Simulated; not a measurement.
# Cu3CdHo, LDA: a self-consistent calculation at fixed positions

Program: an electronic-structure code (development build), plane waves with its own PAW datasets. The cell is a crystal's, with a point defect. It was generated, and needn't be a real material.

## Input

Lengths are in Å, energies in eV and positions fractional. Keys for the starting density, mixing and convergence are left out.

```yaml
crystal:
  lattice:
    - [0.049377, 3.710807, 3.541261]
    - [3.430983, 0.069044, 3.521594]
    - [3.446912, 3.707069, 0.053114]
  atoms:
    - { symbol: Cu, position: [0.374781, 0.378075, 0.375714], spin: 1, spin_axis: [0.68091, 0.7323, 0.01049] }
    - { symbol: Cu, position: [0.375188, 0.367484, 0.869122], spin: -1, spin_axis: [0.68091, 0.7323, 0.01049] }
    - { symbol: Cu, position: [0.366796, 0.884639, 0.379862], spin: 1, spin_axis: [0.68091, 0.7323, 0.01049] }
    - { symbol: Cd, position: [0.010158, 0.993149, 0.999352] }
    - { symbol: Ho, position: [0.755022, 0.749729, 0.759212], spin: -4, spin_axis: [0.68091, 0.7323, 0.01049] }
kpoints:
  mp_grid: { grid: [5, 5, 5], shift: [0.5, 0.0, 0.0] }
magnetization:
  noncollinear: true
  spin_orbit: false
scf:
  occupations: { method: cold, width: 0.056 }
hamiltonian:
  pseudopotentials: { kind: paw }
  xc: lda
basis:
  ecutwfc: 420
```

## Result

- Free energy: -38884.5639 eV per cell, -7776.9128 eV per atom (its zero depends on the PAW datasets)
- Energy extrapolated to zero smearing: -38884.5630 eV per cell
- Valence electrons: 98
- k-points at the start of the run: 63
- Spin: spinor wavefunctions
- Total spin moment of the cell: about (-2.5, -2.7, 0.0) μB

Electrons near each atom are the smooth valence density's integral over a sphere (radii in Å: Cu 1.40, Cd 1.40, Ho 1.40). The spheres may overlap, only waves up to 11 Å⁻¹ are summed, and the values aren't ionic charges. The spin moments are the program's own, under a smooth weight round each atom that overlaps its neighbours', so an atom can show some of a neighbour's spin and they needn't add up to the total.

| Atom | Electrons | Spin moment (x, y, z), μB |
|---|---|---|
| Cu 1 | 18.67 | -0.01, -0.01, 0.00 |
| Cu 2 | 18.64 | -0.01, -0.01, 0.00 |
| Cu 3 | 18.65 | 0.00, 0.00, 0.00 |
| Cd 4 | 18.83 | 0.00, 0.00, 0.00 |
| Ho 5 | 18.94 | -2.36, -2.54, -0.04 |

Long-wave Fourier components of the smooth valence density, as its integral over the cell times exp(-iG·r), in electrons:

| h k l | d, Å | Re | Im |
|---|---|---|---|
| 1 1 1 | 4.137 | 2.24 | -5.61 |
| 1 0 0 | 4.060 | -17.6 | -20.1 |
| 0 0 1 | 4.056 | 4.42 | 5.36 |
| 0 1 0 | 4.034 | 5.27 | 4.14 |
| 1 0 1 | 3.673 | 0.20 | 16.2 |
| 1 1 0 | 3.504 | -0.65 | 15.6 |
| 0 1 1 | 3.414 | 0.22 | -13.7 |
| 2 1 1 | 2.562 | 37.0 | -0.81 |
| 1 1 2 | 2.524 | 10.3 | -4.03 |
| 0 1 -1 | 2.510 | 10.3 | 1.21 |
| 1 -1 0 | 2.478 | 36.2 | -3.43 |
| 1 2 1 | 2.457 | 9.95 | 2.86 |
| 1 0 -1 | 2.434 | 35.7 | 1.19 |
| 2 1 2 | 2.216 | 19.8 | 19.1 |

This state isn't known to be the ground state. An open f shell has many self-consistent states, and a run often ends in a higher one.
